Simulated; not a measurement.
# Ag4Ta2Se7Li2S, r2SCAN: a self-consistent calculation at fixed positions

Program: an electronic-structure code (development build), plane waves with its own PAW datasets. The cell is a crystal's, with a point defect. It was generated, and needn't be a real material.

## Input

Lengths are in Å, energies in eV and positions fractional. Keys for the starting density, mixing and convergence are left out.

```yaml
crystal:
  lattice:
    - [-7.371666, 0.012255, -0.003238]
    - [0.002375, 0.001049, 5.415981]
    - [-0.013722, 8.964793, 2.70973]
  atoms:
    - { symbol: Ag, position: [0.752349, 0.812755, 0.211002] }
    - { symbol: Ag, position: [0.256663, 0.030197, 0.786064] }
    - { symbol: Ta, position: [0.751744, 0.303406, 0.21858] }
    - { symbol: Ta, position: [0.251725, 0.520125, 0.784475] }
    - { symbol: Se, position: [0.74905, 0.440998, 0.428433] }
    - { symbol: Se, position: [0.253524, 0.872193, 0.569912] }
    - { symbol: Li, position: [0.747305, 0.831603, 0.634068] }
    - { symbol: Li, position: [0.255147, 0.462198, 0.368968] }
    - { symbol: Se, position: [0.756149, 0.641466, 0.003339] }
    - { symbol: Se, position: [0.249865, 0.646108, 0.994044] }
    - { symbol: Ag, position: [0.003635, 0.397028, 0.992921] }
    - { symbol: Ag, position: [0.501422, 0.388686, 0.00311] }
    - { symbol: Se, position: [0.005255, 0.046797, 0.214081] }
    - { symbol: Se, position: [0.989568, 0.265449, 0.786311] }
    - { symbol: S, position: [0.493186, 0.041897, 0.224961] }
    - { symbol: Se, position: [0.507873, 0.255141, 0.783907] }
kpoints:
  mp_grid: { grid: [3, 4, 2], shift: [0.0, 0.5, 0.5] }
magnetization:
  spin_polarized: false
scf:
  occupations: { method: fermi_dirac }
  lower_state_search: "off"
hamiltonian:
  pseudopotentials: { kind: paw }
  xc: r2scan
total_charge: 2
basis:
  ecutwfc: 500
```

## Result

- Free energy: -89986.5303 eV per cell, -5624.1581 eV per atom (its zero depends on the PAW datasets)
- Energy extrapolated to zero smearing: -89986.4217 eV per cell
- Valence electrons: 224
- k-points at the start of the run: 12
- Spin: not polarised

Electrons near each atom are the smooth valence density's integral over a sphere (radii in Å: Ag 1.40, Ta 1.40, Se 1.40, Li 1.40, S 1.32). The spheres may overlap, only waves up to 11 Å⁻¹ are summed, and the values aren't ionic charges.

| Atom | Electrons |
|---|---|
| Ag 1 | 18.69 |
| Ag 2 | 18.74 |
| Ta 3 | 11.78 |
| Ta 4 | 11.85 |
| Se 5 | 15.24 |
| Se 6 | 15.18 |
| Li 7 | 2.09 |
| Li 8 | 2.09 |
| Se 9 | 15.69 |
| Se 10 | 15.75 |
| Ag 11 | 18.91 |
| Ag 12 | 18.69 |
| Se 13 | 15.46 |
| Se 14 | 15.46 |
| S 15 | 5.47 |
| Se 16 | 15.48 |

Long-wave Fourier components of the smooth valence density, as its integral over the cell times exp(-iG·r), in electrons:

| h k l | d, Å | Re | Im |
|---|---|---|---|
| 0 0 1 | 8.964 | 59.4 | 10.1 |
| 1 0 0 | 7.372 | 9.14 | 0.74 |
| 1 0 1 | 5.703 | 63.9 | -9.11 |
| 1 0 -1 | 5.684 | -56.9 | 9.46 |
| 0 1 1 | 5.185 | -12.5 | -14.2 |
| 0 1 0 | 5.184 | -22.0 | -21.4 |
| 0 0 2 | 4.482 | -10.6 | 5.46 |
| 1 -1 0 | 4.244 | 0.37 | -20.6 |
| 1 1 1 | 4.241 | -6.90 | 12.9 |
| 1 -1 -1 | 4.241 | 5.21 | 33.3 |
| 1 1 0 | 4.237 | 12.3 | -23.8 |
| 0 1 2 | 4.014 | -35.3 | 2.62 |
| 0 1 -1 | 4.012 | -50.0 | -5.28 |
| 1 0 2 | 3.835 | -1.97 | -3.57 |

This state isn't known to be the ground state.
